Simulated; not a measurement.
# NiSe4Rh2, a composed functional: a self-consistent calculation at fixed positions

Program: an electronic-structure code (development build), plane waves with its own PAW datasets. The cell is a crystal's, with a point defect. It was generated, and needn't be a real material.

## Input

Lengths are in Å, energies in eV and positions fractional. Keys for the starting density, mixing and convergence are left out.

```yaml
crystal:
  lattice:
    - [0.010525, 3.699504, -0.022267]
    - [6.634406, 0.018119, -0.014671]
    - [-3.075483, 1.874364, -5.614373]
  atoms:
    - { symbol: Ni, position: [0.029819, 0.991241, 0.001249] }
    - { symbol: Se, position: [0.306398, 0.742042, 0.473053] }
    - { symbol: Rh, position: [0.787432, 0.269978, 0.534122] }
    - { symbol: Se, position: [0.35384, 0.997817, 0.29099] }
    - { symbol: Se, position: [0.647228, 0.03244, 0.721136] }
    - { symbol: Rh, position: [0.888635, 0.463556, 0.221023] }
    - { symbol: Se, position: [0.074527, 0.552746, 0.782062] }
kpoints:
  mp_grid: { grid: [5, 3, 3], shift: [0.0, 0.5, 0.5] }
magnetization:
  spin_polarized: false
scf:
  occupations: { method: fermi_dirac, width: 0.031 }
  lower_state_search: "off"
hamiltonian:
  pseudopotentials: { kind: paw }
  xc: { exchange: { rpw86: 0.84, b88: 0.16 }, correlation: pbesol }
basis:
  ecutwfc: 420
```

## Result

- Free energy: -40790.9392 eV per cell, -5827.2770 eV per atom (its zero depends on the PAW datasets)
- Energy extrapolated to zero smearing: -40790.9283 eV per cell
- Valence electrons: 116
- k-points at the start of the run: 23
- Spin: not polarised

Electrons near each atom are the smooth valence density's integral over a sphere (radii in Å: Ni 1.38, Se 1.40, Rh 1.40). The spheres may overlap, only waves up to 11 Å⁻¹ are summed, and the values aren't ionic charges.

| Atom | Electrons |
|---|---|
| Ni 1 | 17.41 |
| Se 2 | 15.13 |
| Rh 3 | 16.38 |
| Se 4 | 15.16 |
| Se 5 | 15.13 |
| Rh 6 | 16.02 |
| Se 7 | 15.02 |

Long-wave Fourier components of the smooth valence density, as the integral over the cell of the density times exp(-iG·r), in electrons:

| h k l | d, Å | Re | Im |
|---|---|---|---|
| 0 1 0 | 5.820 | 14.0 | -1.16 |
| 0 0 1 | 5.610 | -12.3 | 0.18 |
| 0 1 -1 | 5.599 | 6.91 | 1.52 |
| 1 0 1 | 3.526 | 12.5 | 0.26 |
| 1 0 0 | 3.501 | 18.4 | 0.33 |
| 0 1 1 | 3.321 | 7.63 | 1.45 |
| 0 2 -1 | 3.314 | 19.2 | 2.76 |
| 1 1 0 | 3.237 | 9.02 | -9.08 |
| 1 -1 1 | 3.223 | 12.0 | -12.1 |
| 0 1 -2 | 3.197 | 23.7 | 0.78 |
| 0 2 0 | 2.910 | 30.8 | -2.96 |
| 1 1 1 | 2.844 | -38.8 | 6.05 |
| 1 -1 0 | 2.808 | -40.2 | -2.47 |
| 0 0 2 | 2.805 | -5.63 | 1.03 |

This state isn't known to be the ground state. Spin polarisation was switched off, and a magnetic state may lie much lower.
